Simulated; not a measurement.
# Ce2As2Cd2O2, PBE: a self-consistent calculation at fixed positions

Program: an electronic-structure code (development build), plane waves with its own PAW datasets. The cell is strained, with displaced atoms. It was generated, and needn't be a real material.

## Input

Lengths are in Å, energies in eV and positions fractional. Keys for the starting density, mixing and convergence are left out.

```yaml
crystal:
  lattice:
    - [4.303073, 0.004152, -0.066261]
    - [0.004152, 4.245116, -0.018042]
    - [-0.145014, -0.039486, 9.432956]
  atoms:
    - { symbol: Ce, position: [0.266251, 0.26806, 0.12412] }
    - { symbol: Ce, position: [0.783154, 0.683976, 0.881124] }
    - { symbol: As, position: [0.220904, 0.230307, 0.695326] }
    - { symbol: As, position: [0.659502, 0.70485, 0.30807] }
    - { symbol: Cd, position: [0.737955, 0.248399, 0.500588] }
    - { symbol: Cd, position: [0.225675, 0.75316, 0.496339] }
    - { symbol: O, position: [0.712803, 0.256062, 0.000528] }
    - { symbol: O, position: [0.234061, 0.745108, 0.989283] }
kpoints:
  mp_grid: { grid: [4, 4, 2], shift: [0.5, 0.0, 0.0] }
magnetization:
  spin_polarized: false
scf:
  occupations: { method: gaussian, width: 0.049 }
  lower_state_search: "off"
hamiltonian:
  pseudopotentials: { kind: paw }
  xc: pbe
basis:
  ecutwfc: 420
```

## Result

- Free energy: -40514.8141 eV per cell, -5064.3518 eV per atom (its zero depends on the PAW datasets)
- Energy extrapolated to zero smearing: -40514.7932 eV per cell
- Valence electrons: 106
- k-points at the start of the run: 16
- Spin: not polarised

Electrons near each atom are the smooth valence density's integral over a sphere (radii in Å: Ce 1.40, As 1.40, Cd 1.40, O 0.95). The spheres may overlap, only waves up to 11 Å⁻¹ are summed, and the values aren't ionic charges.

| Atom | Electrons |
|---|---|
| Ce 1 | 9.31 |
| Ce 2 | 9.42 |
| As 3 | 14.00 |
| As 4 | 14.09 |
| Cd 5 | 18.77 |
| Cd 6 | 18.78 |
| O 7 | 5.68 |
| O 8 | 5.66 |

Long-wave Fourier components of the smooth valence density, as its integral over the cell times exp(-iG·r), in electrons:

| h k l | d, Å | Re | Im |
|---|---|---|---|
| 0 0 1 | 9.429 | -20.9 | -0.13 |
| 0 0 2 | 4.715 | 25.8 | 1.74 |
| 1 0 0 | 4.301 | -3.06 | -1.83 |
| 0 1 0 | 4.245 | -5.51 | -0.94 |
| 1 0 -1 | 3.960 | -10.9 | -9.21 |
| 0 1 -1 | 3.883 | -15.5 | -3.46 |
| 1 0 1 | 3.869 | 11.3 | 9.47 |
| 0 1 1 | 3.859 | 10.3 | 2.83 |
| 1 0 -2 | 3.228 | 24.6 | 5.02 |
| 0 1 -2 | 3.168 | 25.4 | 4.99 |
| 0 0 3 | 3.143 | -6.83 | -0.14 |
| 0 1 2 | 3.142 | -22.9 | -3.42 |
| 1 0 2 | 3.130 | -17.4 | -1.44 |
| 1 1 0 | 3.024 | 10.5 | -6.18 |

This state isn't known to be the ground state.
